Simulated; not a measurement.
# Se4I4As4, r2SCAN: a self-consistent calculation at fixed positions

Program: an electronic-structure code (development build), plane waves with its own PAW datasets. The cell is strained, with displaced atoms. It was generated, and needn't be a real material.

## Input

Lengths are in Å, energies in eV and positions fractional. Keys for the starting density, mixing and convergence are left out.

```yaml
crystal:
  lattice:
    - [8.972473, 0.015014, 0.001721]
    - [0.007115, 4.281276, 0.051304]
    - [-0.667803, 0.118323, 9.922334]
  atoms:
    - { symbol: Se, position: [0.093866, 0.038958, 0.175946] }
    - { symbol: Se, position: [0.405926, 0.537021, 0.310823] }
    - { symbol: Se, position: [0.901956, 0.969414, 0.821052] }
    - { symbol: Se, position: [0.595319, 0.446654, 0.681001] }
    - { symbol: I, position: [0.27732, 0.506266, 0.917781] }
    - { symbol: I, position: [0.211268, 0.994766, 0.579442] }
    - { symbol: I, position: [0.729933, 0.510149, 0.080122] }
    - { symbol: I, position: [0.771007, 0.009921, 0.422456] }
    - { symbol: As, position: [0.357117, 0.112454, 0.140828] }
    - { symbol: As, position: [0.150056, 0.637814, 0.360538] }
    - { symbol: As, position: [0.645331, 0.85034, 0.859238] }
    - { symbol: As, position: [0.858043, 0.363972, 0.634412] }
kpoints:
  mp_grid: { grid: [2, 4, 2], shift: [0.0, 0.5, 0.0] }
magnetization:
  spin_polarized: false
scf:
  occupations: { method: gaussian, width: 0.0738 }
  lower_state_search: "off"
hamiltonian:
  pseudopotentials: { kind: paw }
  xc: r2scan
basis:
  ecutwfc: 500
```

## Result

- Free energy: -71484.8941 eV per cell, -5957.0745 eV per atom (its zero depends on the PAW datasets)
- Energy extrapolated to zero smearing: -71484.8941 eV per cell
- Valence electrons: 192
- k-points at the start of the run: 8
- Spin: not polarised

Electrons near each atom are the smooth valence density's integral over a sphere (radii in Å: Se 1.40, I 1.40, As 1.40). The spheres may overlap, only waves up to 11 Å⁻¹ are summed, and the values aren't ionic charges.

| Atom | Electrons |
|---|---|
| Se 1 | 14.96 |
| Se 2 | 14.97 |
| Se 3 | 14.98 |
| Se 4 | 14.94 |
| I 5 | 15.03 |
| I 6 | 15.04 |
| I 7 | 15.06 |
| I 8 | 15.04 |
| As 9 | 13.77 |
| As 10 | 13.82 |
| As 11 | 13.84 |
| As 12 | 13.81 |

Long-wave Fourier components of the smooth valence density, as its integral over the cell times exp(-iG·r), in electrons:

| h k l | d, Å | Re | Im |
|---|---|---|---|
| 0 0 1 | 9.920 | 0.57 | -0.10 |
| 1 0 0 | 8.952 | 0.80 | 0.57 |
| 1 0 -1 | 6.880 | 24.2 | -1.52 |
| 1 0 1 | 6.435 | -43.7 | 0.49 |
| 0 0 2 | 4.960 | -14.3 | -1.36 |
| 2 0 0 | 4.476 | -42.0 | -1.02 |
| 1 0 -2 | 4.468 | 3.13 | 3.30 |
| 0 1 0 | 4.280 | 0.94 | 0.99 |
| 1 0 2 | 4.220 | 2.88 | -0.35 |
| 2 0 -1 | 4.187 | -1.36 | 3.01 |
| 2 0 1 | 3.981 | 1.69 | 3.48 |
| 0 1 1 | 3.965 | -1.76 | 2.45 |
| 0 1 -1 | 3.896 | -4.37 | 3.67 |
| 1 1 0 | 3.869 | 31.6 | -1.70 |

This state isn't known to be the ground state.
